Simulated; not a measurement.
# Au2K2Sb2, revPBE: a self-consistent calculation at fixed positions

Program: an electronic-structure code (development build), plane waves with its own PAW datasets. The cell is a known structure type with other elements put in, at an estimated volume. It was generated, and needn't be a real material.

## Input

Lengths are in Å, energies in eV and positions fractional. Keys for the starting density, mixing and convergence are left out.

```yaml
crystal:
  lattice:
    - [2.289101, 3.964835, 0.0]
    - [-2.289101, 3.964835, 0.0]
    - [0.0, 0.0, 9.601807]
  atoms:
    - { symbol: Au, position: [0.3333, 0.3334, 0.25] }
    - { symbol: Au, position: [0.6666, 0.6667, 0.75] }
    - { symbol: K, position: [0.0, 0.0, 0.0] }
    - { symbol: K, position: [0.0, 0.0, 0.5] }
    - { symbol: Sb, position: [0.3333, 0.3334, 0.75] }
    - { symbol: Sb, position: [0.6666, 0.6667, 0.25] }
kpoints:
  mp_grid: { grid: [5, 5, 2], shift: [0.0, 0.0, 0.0] }
magnetization:
  spin_polarized: false
scf:
  occupations: { method: gaussian, width: 0.0385 }
  lower_state_search: "off"
hamiltonian:
  pseudopotentials: { kind: paw }
  xc: revpbe
basis:
  ecutwfc: 420
```

## Result

- Free energy: -42383.9902 eV per cell, -7063.9984 eV per atom (its zero depends on the PAW datasets)
- Energy extrapolated to zero smearing: -42383.9884 eV per cell
- Valence electrons: 86
- k-points at the start of the run: 18
- Spin: not polarised

Electrons near each atom are the smooth valence density's integral over a sphere (radii in Å: Au 1.40, K 1.40, Sb 1.40). The spheres may overlap, only waves up to 11 Å⁻¹ are summed, and the values aren't ionic charges.

| Atom | Electrons |
|---|---|
| Au 1 | 17.94 |
| Au 2 | 17.94 |
| K 3 | 7.86 |
| K 4 | 7.86 |
| Sb 5 | 13.22 |
| Sb 6 | 13.22 |

Long-wave Fourier components of the smooth valence density, as its integral over the cell times exp(-iG·r), in electrons:

| h k l | d, Å | Re | Im |
|---|---|---|---|
| 0 0 2 | 4.801 | -41.2 | 0.00 |
| 1 0 0 | 3.965 | -12.7 | -0.01 |
| 0 1 0 | 3.965 | -12.7 | 0.01 |
| 1 1 0 | 3.965 | -12.7 | 0.00 |
| 0 1 1 | 3.665 | -5.75 | 0.00 |
| 0 1 -1 | 3.665 | 5.75 | 0.00 |
| 1 0 1 | 3.665 | -5.75 | 0.00 |
| 1 0 -1 | 3.665 | 5.75 | 0.00 |
| 1 1 1 | 3.665 | 5.75 | 0.00 |
| 1 1 -1 | 3.665 | -5.75 | 0.00 |
| 0 1 2 | 3.057 | 31.1 | -0.01 |
| 0 1 -2 | 3.057 | 31.1 | -0.01 |
| 1 0 2 | 3.057 | 31.1 | 0.01 |
| 1 0 -2 | 3.057 | 31.1 | 0.01 |

This state isn't known to be the ground state.
